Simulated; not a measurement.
# O8Ga4Li4, r2SCAN: a self-consistent calculation at fixed positions

Program: an electronic-structure code (development build), plane waves with its own PAW datasets. The cell is a slab in vacuum. It was generated, and needn't be a real material.

## Input

Lengths are in Å, energies in eV and positions fractional. Keys for the starting density, mixing and convergence are left out.

```yaml
crystal:
  lattice:
    - [2.899575, 0.0, 0.0]
    - [-1.410683, 2.496549, 0.0]
    - [0.0, 0.0, 29.063566]
  atoms:
    - { symbol: O, position: [0.072266, 0.863593, 0.060145] }
    - { symbol: O, position: [0.799873, 0.194937, 0.215474] }
    - { symbol: O, position: [0.380374, 0.530431, 0.384533] }
    - { symbol: O, position: [0.003523, 0.716191, 0.552609] }
    - { symbol: O, position: [0.391726, 0.4961, 0.143849] }
    - { symbol: O, position: [0.008948, 0.792289, 0.310346] }
    - { symbol: O, position: [0.663666, 0.112579, 0.478073] }
    - { symbol: O, position: [0.319345, 0.415917, 0.643234] }
    - { symbol: Ga, position: [0.428349, 0.525573, 0.020854] }
    - { symbol: Ga, position: [0.108686, 0.812887, 0.182802] }
    - { symbol: Ga, position: [0.664186, 0.111813, 0.347276] }
    - { symbol: Ga, position: [0.326994, 0.452787, 0.514281] }
    - { symbol: Li, position: [0.720637, 0.114752, 0.103268] }
    - { symbol: Li, position: [0.40877, 0.493755, 0.263278] }
    - { symbol: Li, position: [0.058799, 0.811972, 0.43863] }
    - { symbol: Li, position: [0.665654, 0.058242, 0.598971] }
kpoints:
  mp_grid: { grid: [7, 7, 1], shift: [0.5, 0.5, 0.0] }
magnetization:
  spin_polarized: false
scf:
  occupations: { method: fermi_dirac, width: 0.0764 }
  lower_state_search: "off"
hamiltonian:
  pseudopotentials: { kind: paw }
  xc: r2scan
basis:
  ecutwfc: 500
```

## Result

- Free energy: -20536.5878 eV per cell, -1283.5367 eV per atom (its zero depends on the PAW datasets)
- Energy extrapolated to zero smearing: -20536.5446 eV per cell
- Valence electrons: 112
- k-points at the start of the run: 25
- Spin: not polarised

Electrons near each atom are the smooth valence density's integral over a sphere (radii in Å: O 0.95, Ga 1.40, Li 1.40). The spheres may overlap, only waves up to 11 Å⁻¹ are summed, and the values aren't ionic charges.

| Atom | Electrons |
|---|---|
| O 1 | 5.76 |
| O 2 | 5.88 |
| O 3 | 5.81 |
| O 4 | 5.80 |
| O 5 | 5.82 |
| O 6 | 5.81 |
| O 7 | 5.84 |
| O 8 | 5.21 |
| Ga 9 | 12.23 |
| Ga 10 | 13.33 |
| Ga 11 | 13.14 |
| Ga 12 | 13.12 |
| Li 13 | 3.70 |
| Li 14 | 3.20 |
| Li 15 | 3.42 |
| Li 16 | 3.26 |

Long-wave Fourier components of the smooth valence density, as its integral over the cell times exp(-iG·r), in electrons:

| h k l | d, Å | Re | Im |
|---|---|---|---|
| 0 0 1 | 29.064 | -16.7 | -43.5 |
| 0 0 2 | 14.532 | 15.8 | -16.3 |
| 0 0 3 | 9.688 | -1.98 | -1.23 |
| 0 0 4 | 7.266 | 3.96 | -10.3 |
| 0 0 5 | 5.813 | 6.47 | 9.68 |
| 0 0 6 | 4.844 | 33.3 | -22.3 |
| 0 0 7 | 4.152 | -18.1 | -18.1 |
| 0 0 8 | 3.633 | 2.98 | -9.23 |
| 0 0 9 | 3.229 | -1.76 | 0.17 |
| 0 0 10 | 2.906 | -2.02 | -7.59 |
| 0 0 11 | 2.642 | 5.54 | -3.60 |
| 1 0 0 | 2.524 | -6.94 | -10.8 |
| 1 0 1 | 2.515 | 4.76 | -5.81 |
| 1 0 -1 | 2.515 | -0.28 | -0.31 |

This state isn't known to be the ground state.
